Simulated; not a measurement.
# Cu2Se4SnZn, PBE with spin-orbit coupling: a self-consistent calculation at fixed positions

Program: an electronic-structure code (development build), plane waves with its own PAW datasets. The cell is a crystal's, with a point defect. It was generated, and needn't be a real material.

## Input

Lengths are in Å, energies in eV and positions fractional. Keys for the starting density, mixing and convergence are left out.

```yaml
crystal:
  lattice:
    - [-0.003205, 5.686296, -0.012033]
    - [5.631006, -0.003205, 0.030378]
    - [2.783997, 2.853391, -5.586064]
  atoms:
    - { symbol: Cu, position: [0.204098, 0.76072, 0.507333], spin: 1, spin_axis: [0.40567, 0.41578, -0.81398] }
    - { symbol: Se, position: [0.732426, 0.220966, 0.532366] }
    - { symbol: Sn, position: [0.489353, 0.51747, 0.006151] }
    - { symbol: Zn, position: [0.943025, 0.014642, 0.000243] }
    - { symbol: Cu, position: [0.407724, 0.40021, 0.766607], spin: 1, spin_axis: [0.40567, 0.41578, -0.81398] }
    - { symbol: Se, position: [0.634291, 0.155975, 0.217306] }
    - { symbol: Se, position: [0.865385, 0.868015, 0.74664] }
    - { symbol: Se, position: [0.09337, 0.614423, 0.242226] }
kpoints:
  mp_grid: { grid: [4, 4, 3], shift: [0.5, 0.0, 0.5] }
magnetization:
  noncollinear: true
  spin_orbit: true
scf:
  occupations: { method: fermi_dirac, width: 0.0853 }
hamiltonian:
  pseudopotentials: { kind: paw_fr }
  xc: pbe
total_charge: 1
basis:
  ecutwfc: 420
```

## Result

- Free energy: -44478.5558 eV per cell, -5559.8195 eV per atom (its zero depends on the PAW datasets)
- Energy extrapolated to zero smearing: -44478.5169 eV per cell
- Valence electrons: 127
- k-points at the start of the run: 48
- Spin: spinor wavefunctions, with every site's spin moment under 0.01 μB

Electrons near each atom are the smooth valence density's integral over a sphere (radii in Å: Cu 1.40, Se 1.40, Sn 1.40, Zn 1.40). The spheres may overlap, only waves up to 11 Å⁻¹ are summed, and the values aren't ionic charges.

| Atom | Electrons |
|---|---|
| Cu 1 | 18.37 |
| Se 2 | 15.06 |
| Sn 3 | 12.73 |
| Zn 4 | 11.36 |
| Cu 5 | 18.56 |
| Se 6 | 15.24 |
| Se 7 | 15.36 |
| Se 8 | 15.11 |

Long-wave Fourier components of the smooth valence density, as its integral over the cell times exp(-iG·r), in electrons:

| h k l | d, Å | Re | Im |
|---|---|---|---|
| 0 0 1 | 5.595 | -3.84 | 6.78 |
| 1 0 1 | 5.078 | -8.32 | -0.90 |
| 1 0 0 | 5.061 | -1.05 | 3.48 |
| 0 1 0 | 5.052 | -4.48 | 1.57 |
| 0 1 1 | 5.008 | -5.21 | -7.63 |
| 1 -1 0 | 4.003 | -5.66 | -2.79 |
| 1 1 1 | 3.999 | -11.5 | 6.85 |
| 1 -1 1 | 3.272 | 37.9 | 55.0 |
| 1 1 0 | 3.260 | 46.8 | 56.1 |
| 1 1 2 | 3.246 | 42.4 | -43.8 |
| 1 -1 -1 | 3.240 | 42.3 | -36.1 |
| 0 1 -1 | 3.125 | -3.60 | -5.15 |
| 1 0 2 | 3.125 | 12.9 | -3.64 |
| 1 0 -1 | 3.113 | -6.03 | 13.0 |

This state isn't known to be the ground state.
